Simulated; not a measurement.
# NaAu2Sc, r2SCAN: a self-consistent calculation at fixed positions

Program: an electronic-structure code (development build), plane waves with its own PAW datasets. The cell is a known structure type with other elements put in, then strained and with its atoms displaced. It was generated, and needn't be a real material.

## Input

Lengths are in Å, energies in eV and positions fractional. Keys for the starting density, mixing and convergence are left out.

```yaml
crystal:
  lattice:
    - [0.003962, 3.256303, 3.246926]
    - [3.290932, -0.021195, 3.272082]
    - [3.275522, 3.266049, -0.005785]
  atoms:
    - { symbol: Na, position: [0.515247, 0.556968, 0.439147] }
    - { symbol: Au, position: [0.246867, 0.244671, 0.232082] }
    - { symbol: Au, position: [0.772101, 0.735924, 0.784246] }
    - { symbol: Sc, position: [0.004208, 0.963163, 0.049361] }
kpoints:
  mp_grid: { grid: [5, 5, 5], shift: [0.5, 0.0, 0.0] }
magnetization:
  spin_polarized: false
scf:
  occupations: { method: fermi_dirac, width: 0.013 }
  lower_state_search: "off"
hamiltonian:
  pseudopotentials: { kind: paw }
  xc: r2scan
basis:
  ecutwfc: 500
```

## Result

- Free energy: -29957.5995 eV per cell, -7489.3999 eV per atom (its zero depends on the PAW datasets)
- Energy extrapolated to zero smearing: -29957.5988 eV per cell
- Valence electrons: 58
- k-points at the start of the run: 63
- Spin: not polarised

Electrons near each atom are the smooth valence density's integral over a sphere (radii in Å: Na 1.40, Au 1.40, Sc 1.40). The spheres may overlap, only waves up to 11 Å⁻¹ are summed, and the values aren't ionic charges.

| Atom | Electrons |
|---|---|
| Na 1 | 8.78 |
| Au 2 | 18.01 |
| Au 3 | 18.01 |
| Sc 4 | 9.63 |

Long-wave Fourier components of the smooth valence density, as its integral over the cell times exp(-iG·r), in electrons:

| h k l | d, Å | Re | Im |
|---|---|---|---|
| 0 1 0 | 3.802 | -0.31 | 4.21 |
| 0 0 1 | 3.778 | 4.88 | -5.20 |
| 1 1 1 | 3.769 | -5.80 | 0.04 |
| 1 0 0 | 3.763 | 2.39 | 0.36 |
| 0 1 1 | 3.281 | -11.4 | -0.61 |
| 1 0 1 | 3.272 | -11.4 | 2.42 |
| 1 1 0 | 3.262 | -12.4 | -1.68 |
| 0 1 -1 | 2.321 | 25.7 | 0.54 |
| 1 -1 0 | 2.321 | 27.8 | -1.85 |
| 1 2 1 | 2.320 | 27.4 | -1.63 |
| 1 1 2 | 2.313 | 26.2 | -1.83 |
| 1 0 -1 | 2.307 | 27.3 | -1.44 |
| 2 1 1 | 2.299 | 27.1 | -3.42 |
| 0 2 1 | 1.984 | -2.60 | 2.20 |

This state isn't known to be the ground state.
